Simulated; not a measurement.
# K2Au2S2, HSE06: a self-consistent calculation at fixed positions

Program: an electronic-structure code (development build), plane waves with its own PAW datasets. The cell matches entry 1510204 of the Crystallography Open Database, at 0.985 times its volume per atom.

## Input

Lengths are in Å, energies in eV and positions fractional. Keys for the starting density, mixing and convergence are left out.

```yaml
crystal:
  lattice:
    - [3.136403, 3.905578, 0.0]
    - [3.136403, -3.905578, 0.0]
    - [0.0, 0.0, -6.487737]
  atoms:
    - { symbol: K, position: [0.373, 0.627, 0.75] }
    - { symbol: K, position: [0.627, 0.373, 0.25] }
    - { symbol: Au, position: [0.0, 0.0, 0.0] }
    - { symbol: Au, position: [0.0, 0.0, 0.5] }
    - { symbol: S, position: [0.792, 0.208, 0.75] }
    - { symbol: S, position: [0.208, 0.792, 0.25] }
kpoints:
  mp_grid: { grid: [2, 2, 2], shift: [0, 0, 0] }
magnetization:
  spin_polarized: false
scf:
  occupations: { method: fermi_dirac }
hamiltonian:
  pseudopotentials: { kind: paw }
  xc: hse06
basis:
  ecutwfc: 420
```

## Result

The hybrid ran on the mesh above. Its free energy and density were then corrected to a 4×4×3 mesh, by adding the change that a PBE run showed between the two meshes.

- Free energy: -31191.7703 eV per cell, -5198.6284 eV per atom (its zero depends on the PAW datasets)
- Valence electrons: 68
- k-points at the start of the run: 6
- Spin: not polarised

Electrons near each atom are the smooth valence density's integral over a sphere (radii in Å: K 1.40, Au 1.40, S 1.32). The spheres may overlap, only waves up to 11 Å⁻¹ are summed, and the values aren't ionic charges.

| Atom | Electrons |
|---|---|
| K 1 | 7.84 |
| K 2 | 7.84 |
| Au 3 | 18.02 |
| Au 4 | 18.02 |
| S 5 | 5.53 |
| S 6 | 5.53 |

Long-wave Fourier components of the smooth valence density, as its integral over the cell times exp(-iG·r), in electrons:

| h k l | d, Å | Re | Im |
|---|---|---|---|
| 1 0 0 | 4.891 | 24.1 | 0.00 |
| 0 1 0 | 4.891 | 24.1 | 0.00 |
| 1 -1 0 | 3.906 | 21.3 | 0.00 |
| 0 1 1 | 3.905 | -1.52 | 0.00 |
| 0 1 -1 | 3.905 | 1.52 | 0.00 |
| 1 0 1 | 3.905 | 1.52 | 0.00 |
| 1 0 -1 | 3.905 | -1.52 | 0.00 |
| 1 -1 1 | 3.346 | -14.1 | 0.00 |
| 1 -1 -1 | 3.346 | 14.1 | 0.00 |
| 0 0 2 | 3.244 | 8.07 | 0.00 |
| 1 1 0 | 3.136 | 40.1 | 0.00 |
| 0 1 2 | 2.703 | 26.6 | 0.00 |
| 0 1 -2 | 2.703 | 26.6 | 0.00 |
| 1 0 2 | 2.703 | 26.6 | 0.00 |

This state isn't known to be the ground state.
